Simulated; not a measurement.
# Ba4Bi4Zn2, PBEsol: a self-consistent calculation at fixed positions

Program: an electronic-structure code (development build), plane waves with its own PAW datasets. The cell matches entry 4315627 of the Crystallography Open Database, at 0.973 times its volume per atom.

## Input

Lengths are in Å, energies in eV and positions fractional. Keys for the starting density, mixing and convergence are left out.

```yaml
crystal:
  lattice:
    - [0.0, 0.0, 7.024279]
    - [7.097108, -3.606767, 3.512139]
    - [7.097108, 3.606767, -3.512139]
  atoms:
    - { symbol: Ba, position: [0.29327, 0.07086, 0.6574] }
    - { symbol: Ba, position: [0.70673, 0.92914, 0.3426] }
    - { symbol: Ba, position: [0.20673, 0.6574, 0.07086] }
    - { symbol: Ba, position: [0.79327, 0.3426, 0.92914] }
    - { symbol: Bi, position: [0.28871, 0.82502, 0.40244] }
    - { symbol: Bi, position: [0.71129, 0.17498, 0.59756] }
    - { symbol: Bi, position: [0.21129, 0.40244, 0.82502] }
    - { symbol: Bi, position: [0.78871, 0.59756, 0.17498] }
    - { symbol: Zn, position: [0.25, 0.5, 0.5] }
    - { symbol: Zn, position: [0.75, 0.5, 0.5] }
kpoints:
  mp_grid: { grid: [4, 3, 3], shift: [0.5, 0.0, 0.0] }
magnetization:
  spin_polarized: false
scf:
  occupations: { method: fermi_dirac }
  lower_state_search: "off"
hamiltonian:
  pseudopotentials: { kind: paw }
  xc: pbesol
basis:
  ecutwfc: 420
```

## Result

- Free energy: -78988.0599 eV per cell, -7898.8060 eV per atom (its zero depends on the PAW datasets)
- Energy extrapolated to zero smearing: -78988.0460 eV per cell
- Valence electrons: 124
- k-points at the start of the run: 12
- Spin: not polarised

Electrons near each atom are the smooth valence density's integral over a sphere (radii in Å: Ba 1.40, Bi 1.40, Zn 1.40). The spheres may overlap, only waves up to 11 Å⁻¹ are summed, and the values aren't ionic charges.

| Atom | Electrons |
|---|---|
| Ba 1 | 7.36 |
| Ba 2 | 7.36 |
| Ba 3 | 7.36 |
| Ba 4 | 7.36 |
| Bi 5 | 12.97 |
| Bi 6 | 12.97 |
| Bi 7 | 12.97 |
| Bi 8 | 12.97 |
| Zn 9 | 11.21 |
| Zn 10 | 11.21 |

Long-wave Fourier components of the smooth valence density, as its integral over the cell times exp(-iG·r), in electrons:

| h k l | d, Å | Re | Im |
|---|---|---|---|
| 0 1 1 | 7.097 | 25.5 | 0.00 |
| 0 0 1 | 6.431 | -26.0 | 0.00 |
| 0 1 0 | 6.431 | -26.0 | 0.00 |
| 1 0 -2 | 4.105 | -19.9 | 0.00 |
| 1 1 1 | 4.105 | -19.9 | 0.00 |
| 1 2 0 | 4.105 | 19.9 | 0.00 |
| 1 -1 -1 | 4.105 | 19.9 | 0.00 |
| 0 1 2 | 3.956 | -18.1 | 0.00 |
| 0 2 1 | 3.956 | -18.1 | 0.00 |
| 0 1 -1 | 3.607 | -30.7 | 0.00 |
| 0 2 2 | 3.549 | -34.7 | 0.00 |
| 2 1 -1 | 3.512 | 36.5 | 0.00 |
| 0 0 2 | 3.215 | 14.9 | 0.00 |
| 0 2 0 | 3.215 | 14.9 | 0.00 |

This state isn't known to be the ground state.
